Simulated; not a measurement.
# COSnGeSiH8, r2SCAN: a self-consistent calculation at fixed positions

Program: an electronic-structure code (development build), plane waves with its own PAW datasets. The system is an isolated atom, molecule or cluster in a periodic box.

## Input

Lengths are in Å, energies in eV and positions fractional. Keys for the starting density, mixing and convergence are left out.

```yaml
crystal:
  lattice:
    - [13.697395, 0.0, 0.0]
    - [0.0, 15.405388, 0.0]
    - [0.0, 0.0, 15.230357]
  atoms:
    - { symbol: C, position: [0.540980993, 0.359487346, 0.651588468] }
    - { symbol: O, position: [0.497117936, 0.382868415, 0.568606517] }
    - { symbol: Sn, position: [0.542095301, 0.506695569, 0.53355053] }
    - { symbol: Ge, position: [0.464917743, 0.54615793, 0.385989932] }
    - { symbol: Si, position: [0.377084795, 0.655339002, 0.381548221] }
    - { symbol: H, position: [0.515948943, 0.296601061, 0.66912096] }
    - { symbol: H, position: [0.615067745, 0.357031859, 0.646238917] }
    - { symbol: H, position: [0.518819634, 0.402219899, 0.699990339] }
    - { symbol: H, position: [0.666414346, 0.50354274, 0.528173698] }
    - { symbol: H, position: [0.506317781, 0.575921158, 0.616680458] }
    - { symbol: H, position: [0.488274909, 0.496866154, 0.30772182] }
    - { symbol: H, position: [0.333585654, 0.676843807, 0.300009661] }
    - { symbol: H, position: [0.356165115, 0.703398939, 0.457304687] }
kpoints:
  mp_grid: { grid: [1, 1, 1], shift: [0.0, 0.0, 0.0] }
magnetization:
  spin_polarized: false
scf:
  occupations: { method: fermi_dirac }
  lower_state_search: "off"
hamiltonian:
  pseudopotentials: { kind: paw }
  xc: r2scan
basis:
  ecutwfc: 500
```

## Result

- Free energy: -11924.0937 eV per cell, -917.2380 eV per atom (its zero depends on the PAW datasets)
- Energy extrapolated to zero smearing: -11924.0937 eV per cell
- Valence electrons: 50
- k-points at the start of the run: 1
- Spin: not polarised

Electrons near each atom are the smooth valence density's integral over a sphere (radii in Å: C 1.06, O 0.95, Sn 1.40, Ge 1.40, Si 1.40, H 0.66). The spheres may overlap, only waves up to 11 Å⁻¹ are summed, and the values aren't ionic charges.

| Atom | Electrons |
|---|---|
| C 1 | 4.89 |
| O 2 | 5.79 |
| Sn 3 | 12.48 |
| Ge 4 | 13.45 |
| Si 5 | 3.99 |
| H 6 | 0.92 |
| H 7 | 0.99 |
| H 8 | 0.97 |
| H 9 | 0.67 |
| H 10 | 0.65 |
| H 11 | 0.72 |
| H 12 | 0.75 |
| H 13 | 0.76 |

Long-wave Fourier components of the smooth valence density, as its integral over the cell times exp(-iG·r), in electrons:

| h k l | d, Å | Re | Im |
|---|---|---|---|
| 0 1 0 | 15.405 | -41.1 | 0.54 |
| 0 0 1 | 15.230 | -38.9 | -1.79 |
| 1 0 0 | 13.697 | -45.0 | -1.18 |
| 0 1 1 | 10.831 | 43.9 | 1.80 |
| 0 1 -1 | 10.831 | 21.5 | -3.12 |
| 1 1 0 | 10.236 | 43.0 | 0.60 |
| 1 -1 0 | 10.236 | 32.1 | -1.46 |
| 1 0 1 | 10.184 | 28.2 | 0.66 |
| 1 0 -1 | 10.184 | 42.1 | -0.76 |
| 1 1 1 | 8.496 | -38.1 | -2.84 |
| 1 1 -1 | 8.496 | -28.8 | 4.43 |
| 1 -1 1 | 8.496 | -12.0 | 1.37 |
| 1 -1 -1 | 8.496 | -41.0 | 1.86 |
| 0 2 0 | 7.703 | 22.5 | -1.60 |

This state isn't known to be the ground state.
